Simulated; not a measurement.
# CN2OH4, r2SCAN: a self-consistent calculation at fixed positions

Program: an electronic-structure code (development build), plane waves with its own PAW datasets. The system is an isolated atom, molecule or cluster in a periodic box.

## Input

Lengths are in Å, energies in eV and positions fractional. Keys for the starting density, mixing and convergence are left out.

```yaml
crystal:
  lattice:
    - [12.631727, 0.0, 0.0]
    - [0.0, 10.713728, 0.0]
    - [0.0, 0.0, 11.03031]
  atoms:
    - { symbol: C, position: [0.421969703, 0.482543286, 0.442041711] }
    - { symbol: "N", position: [0.498367881, 0.414703924, 0.496381864] }
    - { symbol: "N", position: [0.589412097, 0.47905912, 0.545641203] }
    - { symbol: O, position: [0.64826466, 0.516802674, 0.462093255] }
    - { symbol: H, position: [0.426290157, 0.580097823, 0.434526921] }
    - { symbol: H, position: [0.35173534, 0.437379213, 0.402801471] }
    - { symbol: H, position: [0.560144167, 0.555188413, 0.597198529] }
    - { symbol: H, position: [0.620090801, 0.585296076, 0.418755076] }
kpoints:
  mp_grid: { grid: [1, 1, 1], shift: [0.0, 0.0, 0.0] }
magnetization:
  spin_polarized: false
scf:
  occupations: { method: fixed }
  lower_state_search: "off"
hamiltonian:
  pseudopotentials: { kind: paw }
  xc: r2scan
basis:
  ecutwfc: 500
```

## Result

- Free energy: -1648.9046 eV per cell, -206.1131 eV per atom (its zero depends on the PAW datasets)
- Valence electrons: 24
- k-points at the start of the run: 1
- Spin: not polarised

Electrons near each atom are the smooth valence density's integral over a sphere (radii in Å: C 1.06, N 1.02, O 0.95, H 0.66). The spheres may overlap, only waves up to 11 Å⁻¹ are summed, and the values aren't ionic charges.

| Atom | Electrons |
|---|---|
| C 1 | 4.58 |
| N 2 | 5.26 |
| N 3 | 5.93 |
| O 4 | 6.26 |
| H 5 | 0.93 |
| H 6 | 0.86 |
| H 7 | 0.92 |
| H 8 | 1.13 |

Long-wave Fourier components of the smooth valence density, as its integral over the cell times exp(-iG·r), in electrons:

| h k l | d, Å | Re | Im |
|---|---|---|---|
| 1 0 0 | 12.632 | -19.0 | 5.42 |
| 0 0 1 | 11.030 | -22.1 | -2.22 |
| 0 1 0 | 10.714 | -22.0 | -2.35 |
| 1 0 1 | 8.309 | 16.7 | -3.80 |
| 1 0 -1 | 8.309 | 18.2 | -6.55 |
| 1 1 0 | 8.171 | 16.4 | -2.85 |
| 1 -1 0 | 8.171 | 18.0 | -7.67 |
| 0 1 1 | 7.685 | 20.4 | 4.30 |
| 0 1 -1 | 7.685 | 20.1 | 0.22 |
| 1 1 1 | 6.566 | -14.6 | 1.84 |
| 1 1 -1 | 6.566 | -15.7 | 3.52 |
| 1 -1 1 | 6.566 | -15.8 | 5.71 |
| 1 -1 -1 | 6.566 | -17.2 | 9.02 |
| 2 0 0 | 6.316 | 7.74 | -6.34 |

This state isn't known to be the ground state.
